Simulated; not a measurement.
# Pb4Mg4Ba2, r2SCAN: a self-consistent calculation at fixed positions

Program: an electronic-structure code (development build), plane waves with its own PAW datasets. The cell is strained, with displaced atoms. It was generated, and needn't be a real material.

## Input

Lengths are in Å, energies in eV and positions fractional. Keys for the starting density, mixing and convergence are left out.

```yaml
crystal:
  lattice:
    - [4.989036, 0.10666, 0.008007]
    - [0.10666, 5.053305, 0.148775]
    - [0.019393, 0.360333, 11.765984]
  atoms:
    - { symbol: Pb, position: [0.014729, 0.520934, 0.86951] }
    - { symbol: Pb, position: [0.526519, 0.990712, 0.133587] }
    - { symbol: Mg, position: [0.035779, 0.993071, 0.003327] }
    - { symbol: Mg, position: [0.506999, 0.482271, 0.014349] }
    - { symbol: Mg, position: [0.965009, 0.514331, 0.631062] }
    - { symbol: Mg, position: [0.506123, 0.019712, 0.378348] }
    - { symbol: Ba, position: [0.976612, 0.512701, 0.256869] }
    - { symbol: Ba, position: [0.475901, 0.968367, 0.758356] }
    - { symbol: Pb, position: [0.027391, 0.966732, 0.504996] }
    - { symbol: Pb, position: [0.498771, 0.546026, 0.508497] }
kpoints:
  mp_grid: { grid: [4, 4, 2], shift: [0.0, 0.5, 0.0] }
magnetization:
  spin_polarized: false
scf:
  occupations: { method: fermi_dirac }
  lower_state_search: "off"
hamiltonian:
  pseudopotentials: { kind: paw }
  xc: r2scan
basis:
  ecutwfc: 500
```

## Result

- Free energy: -67322.2880 eV per cell, -6732.2288 eV per atom (its zero depends on the PAW datasets)
- Energy extrapolated to zero smearing: -67322.2476 eV per cell
- Valence electrons: 116
- k-points at the start of the run: 16
- Spin: not polarised

Electrons near each atom are the smooth valence density's integral over a sphere (radii in Å: Pb 1.40, Mg 1.40, Ba 1.40). The spheres may overlap, only waves up to 11 Å⁻¹ are summed, and the values aren't ionic charges.

| Atom | Electrons |
|---|---|
| Pb 1 | 12.23 |
| Pb 2 | 12.25 |
| Mg 3 | 8.86 |
| Mg 4 | 8.87 |
| Mg 5 | 9.01 |
| Mg 6 | 8.96 |
| Ba 7 | 7.35 |
| Ba 8 | 7.35 |
| Pb 9 | 12.20 |
| Pb 10 | 12.20 |

Long-wave Fourier components of the smooth valence density, as its integral over the cell times exp(-iG·r), in electrons:

| h k l | d, Å | Re | Im |
|---|---|---|---|
| 0 0 1 | 11.750 | -2.78 | 0.29 |
| 0 0 2 | 5.875 | 24.1 | -2.48 |
| 0 1 0 | 5.043 | 0.21 | 8.46 |
| 1 0 0 | 4.986 | -0.46 | -0.51 |
| 0 1 1 | 4.738 | -2.87 | -19.4 |
| 1 0 1 | 4.592 | 2.86 | 15.1 |
| 1 0 -1 | 4.587 | -2.63 | -16.5 |
| 0 1 -1 | 4.537 | 2.79 | 11.1 |
| 0 1 2 | 3.945 | 2.13 | 0.58 |
| 0 0 3 | 3.917 | -7.27 | -0.74 |
| 1 0 2 | 3.804 | 2.98 | 1.33 |
| 1 0 -2 | 3.799 | -4.44 | -7.82 |
| 0 1 -2 | 3.718 | -0.12 | 3.81 |
| 1 1 0 | 3.623 | -8.84 | -1.67 |

This state isn't known to be the ground state.
